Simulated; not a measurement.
# CsF6Pb2, r2SCAN: a self-consistent calculation at fixed positions

Program: an electronic-structure code (development build), plane waves with its own PAW datasets. The cell is a crystal's, with a point defect. It was generated, and needn't be a real material.

## Input

Lengths are in Å, energies in eV and positions fractional. Keys for the starting density, mixing and convergence are left out.

```yaml
crystal:
  lattice:
    - [9.903813, -0.208898, -0.102212]
    - [-0.104449, 4.680678, -0.038057]
    - [-0.051106, -0.038057, 4.863356]
  atoms:
    - { symbol: Cs, position: [0.26409, 0.484135, 0.508051] }
    - { symbol: F, position: [0.243736, 0.021269, 0.000415] }
    - { symbol: F, position: [0.74338, 0.976278, 0.008948] }
    - { symbol: F, position: [0.997042, 0.512373, 0.005047] }
    - { symbol: F, position: [0.486954, 0.47277, 0.97927] }
    - { symbol: F, position: [0.991016, 0.993413, 0.499109] }
    - { symbol: F, position: [0.497437, 0.014809, 0.506329] }
    - { symbol: Pb, position: [0.989252, 0.024487, 0.971466] }
    - { symbol: Pb, position: [0.508604, 0.993539, 0.99667] }
kpoints:
  mp_grid: { grid: [2, 4, 4], shift: [0.0, 0.0, 0.0] }
magnetization:
  spin_polarized: false
scf:
  occupations: { method: methfessel_paxton, width: 0.1161 }
  lower_state_search: "off"
hamiltonian:
  pseudopotentials: { kind: paw }
  xc: r2scan
basis:
  ecutwfc: 500
```

## Result

- Free energy: -34390.5414 eV per cell, -3821.1713 eV per atom (its zero depends on the PAW datasets)
- Energy extrapolated to zero smearing: -34390.5403 eV per cell
- Valence electrons: 79
- k-points at the start of the run: 20
- Spin: not polarised

Electrons near each atom are the smooth valence density's integral over a sphere (radii in Å: Cs 1.40, F 0.96, Pb 1.40). The spheres may overlap, only waves up to 11 Å⁻¹ are summed, and the values aren't ionic charges.

| Atom | Electrons |
|---|---|
| Cs 1 | 6.67 |
| F 2 | 6.66 |
| F 3 | 6.65 |
| F 4 | 6.67 |
| F 5 | 6.68 |
| F 6 | 6.65 |
| F 7 | 6.66 |
| Pb 8 | 11.69 |
| Pb 9 | 11.71 |

Long-wave Fourier components of the smooth valence density, as its integral over the cell times exp(-iG·r), in electrons:

| h k l | d, Å | Re | Im |
|---|---|---|---|
| 1 0 0 | 9.895 | -0.71 | -6.39 |
| 2 0 0 | 4.947 | 28.0 | 2.51 |
| 0 0 1 | 4.862 | 27.9 | 2.79 |
| 0 1 0 | 4.677 | 27.7 | -2.49 |
| 1 0 -1 | 4.401 | -0.23 | 5.36 |
| 1 0 1 | 4.327 | 0.89 | 5.65 |
| 1 -1 0 | 4.302 | 2.57 | 6.23 |
| 1 1 0 | 4.159 | -2.12 | 7.05 |
| 2 0 -1 | 3.505 | 8.95 | -3.72 |
| 2 -1 0 | 3.475 | 8.40 | -0.25 |
| 2 0 1 | 3.431 | 7.95 | 1.48 |
| 0 1 -1 | 3.399 | 7.93 | -1.40 |
| 0 1 1 | 3.343 | 8.60 | 0.04 |
| 2 1 0 | 3.327 | 8.67 | -3.12 |

This state isn't known to be the ground state.
